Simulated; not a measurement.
# Ni5La2B4, PBE: a self-consistent calculation at fixed positions

Program: an electronic-structure code (development build), plane waves with its own PAW datasets. The cell matches entry 4331456 of the Crystallography Open Database, at 1.008 times its volume per atom.

## Input

Lengths are in Å, energies in eV and positions fractional. Keys for the starting density, mixing and convergence are left out.

```yaml
crystal:
  lattice:
    - [4.89991789, 2.69647126, 0.0]
    - [4.89991789, -2.69647126, 0.0]
    - [6.07298064, 0.0, -5.624431]
  atoms:
    - { symbol: Ni, position: [0.466, 0.966, 0.862] }
    - { symbol: Ni, position: [0.034, 0.534, 0.138] }
    - { symbol: Ni, position: [0.534, 0.034, 0.138] }
    - { symbol: Ni, position: [0.966, 0.466, 0.862] }
    - { symbol: La, position: [0.0833, 0.0833, 0.6649] }
    - { symbol: La, position: [0.9167, 0.9167, 0.3351] }
    - { symbol: B, position: [0.381, 0.381, 0.841] }
    - { symbol: B, position: [0.619, 0.619, 0.159] }
    - { symbol: B, position: [0.459, 0.459, 0.139] }
    - { symbol: B, position: [0.541, 0.541, 0.861] }
    - { symbol: Ni, position: [0.5, 0.5, 0.5] }
kpoints:
  mp_grid: { grid: [4, 4, 3], shift: [0.0, 0.0, 0.0] }
magnetization:
  spin_polarized: false
scf:
  occupations: { method: fermi_dirac }
hamiltonian:
  pseudopotentials: { kind: paw }
  xc: pbe
basis:
  ecutwfc: 420
```

## Result

- Free energy: -42327.3109 eV per cell, -3847.9374 eV per atom (its zero depends on the PAW datasets)
- Energy extrapolated to zero smearing: -42327.2203 eV per cell
- Valence electrons: 124
- k-points at the start of the run: 17
- Spin: not polarised

Electrons near each atom are the smooth valence density's integral over a sphere (radii in Å: Ni 1.38, La 1.40, B 1.15). The spheres may overlap, only waves up to 11 Å⁻¹ are summed, and the values aren't ionic charges.

| Atom | Electrons |
|---|---|
| Ni 1 | 17.95 |
| Ni 2 | 17.95 |
| Ni 3 | 17.95 |
| Ni 4 | 17.95 |
| La 5 | 8.25 |
| La 6 | 8.25 |
| B 7 | 3.11 |
| B 8 | 3.11 |
| B 9 | 3.14 |
| B 10 | 3.14 |
| Ni 11 | 17.83 |

Long-wave Fourier components of the smooth valence density, as its integral over the cell times exp(-iG·r), in electrons:

| h k l | d, Å | Re | Im |
|---|---|---|---|
| 0 0 1 | 5.624 | 23.8 | 0.00 |
| 1 1 1 | 4.797 | -25.9 | 0.00 |
| 1 0 1 | 4.501 | 12.9 | 0.00 |
| 0 1 1 | 4.501 | 12.9 | 0.00 |
| 0 1 0 | 4.191 | -11.5 | 0.00 |
| 1 0 0 | 4.191 | -11.5 | 0.00 |
| 1 1 2 | 4.085 | 34.9 | 0.00 |
| 1 1 0 | 3.329 | -29.8 | 0.00 |
| 1 0 2 | 3.086 | -18.4 | 0.00 |
| 0 1 2 | 3.086 | -18.4 | 0.00 |
| 0 0 2 | 2.812 | -0.56 | 0.00 |
| 0 1 -1 | 2.798 | 3.65 | 0.00 |
| 1 0 -1 | 2.798 | 3.65 | 0.00 |
| 1 2 2 | 2.787 | -19.5 | 0.00 |

This state isn't known to be the ground state.
